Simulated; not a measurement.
# Gd2Ag2K2O6S, PBE: a self-consistent calculation at fixed positions

Program: an electronic-structure code (development build), plane waves with its own PAW datasets. The cell is a crystal's, with a point defect. It was generated, and needn't be a real material.

## Input

Lengths are in Å, energies in eV and positions fractional. Keys for the starting density, mixing and convergence are left out.

```yaml
crystal:
  lattice:
    - [0.031804, 4.003353, 0.065203]
    - [6.878369, -1.948714, -0.008634]
    - [1.905367, -0.103407, -7.728038]
  atoms:
    - { symbol: Gd, position: [0.646811, 0.279572, 0.905802] }
    - { symbol: Gd, position: [0.346779, 0.721794, 0.103] }
    - { symbol: Ag, position: [0.968354, 0.978728, 0.229311] }
    - { symbol: Ag, position: [0.997854, 0.944716, 0.806485] }
    - { symbol: K, position: [0.425612, 0.683275, 0.554293] }
    - { symbol: K, position: [0.64189, 0.272095, 0.46245] }
    - { symbol: O, position: [0.803411, 0.650637, 0.831381] }
    - { symbol: O, position: [0.114271, 0.361756, 0.138995] }
    - { symbol: O, position: [0.443411, 0.996874, 0.800537] }
    - { symbol: O, position: [0.471043, 0.011035, 0.211956] }
    - { symbol: O, position: [0.187874, 0.344134, 0.72325] }
    - { symbol: O, position: [0.841859, 0.711145, 0.234143] }
    - { symbol: S, position: [0.920361, 0.96928, 0.482739] }
kpoints:
  mp_grid: { grid: [5, 3, 3], shift: [0.0, 0.0, 0.5] }
magnetization:
  spin_polarized: false
scf:
  occupations: { method: fermi_dirac }
  lower_state_search: "off"
hamiltonian:
  pseudopotentials: { kind: paw }
  xc: pbe
basis:
  ecutwfc: 420
```

## Result

- Free energy: -41210.6843 eV per cell, -3170.0526 eV per atom (its zero depends on the PAW datasets)
- Energy extrapolated to zero smearing: -41209.8572 eV per cell
- Valence electrons: 134
- k-points at the start of the run: 23
- Spin: not polarised

Electrons near each atom are the smooth valence density's integral over a sphere (radii in Å: Gd 1.40, Ag 1.40, K 1.40, O 0.95, S 1.32). The spheres may overlap, only waves up to 11 Å⁻¹ are summed, and the values aren't ionic charges.

| Atom | Electrons |
|---|---|
| Gd 1 | 15.71 |
| Gd 2 | 15.89 |
| Ag 3 | 19.07 |
| Ag 4 | 18.80 |
| K 5 | 8.06 |
| K 6 | 7.91 |
| O 7 | 5.52 |
| O 8 | 5.44 |
| O 9 | 5.78 |
| O 10 | 5.65 |
| O 11 | 5.50 |
| O 12 | 5.74 |
| S 13 | 5.81 |

Long-wave Fourier components of the smooth valence density, as its integral over the cell times exp(-iG·r), in electrons:

| h k l | d, Å | Re | Im |
|---|---|---|---|
| 0 0 1 | 7.732 | 23.4 | -0.94 |
| 0 1 0 | 6.698 | 28.1 | 9.28 |
| 0 1 1 | 5.784 | 14.0 | -2.52 |
| 0 1 -1 | 4.557 | -9.60 | 6.84 |
| 0 0 2 | 3.866 | -24.9 | 2.20 |
| 1 0 0 | 3.858 | 8.44 | 4.81 |
| 1 -1 0 | 3.811 | 9.47 | -2.86 |
| 0 1 2 | 3.755 | -8.47 | 0.57 |
| 1 -1 -1 | 3.558 | -19.7 | -6.80 |
| 1 0 1 | 3.506 | -2.33 | -5.83 |
| 1 0 -1 | 3.401 | 4.74 | 1.10 |
| 0 2 1 | 3.378 | -12.2 | 3.48 |
| 0 2 0 | 3.349 | -3.22 | 12.8 |
| 1 -1 1 | 3.293 | 4.79 | -3.13 |

This state isn't known to be the ground state.
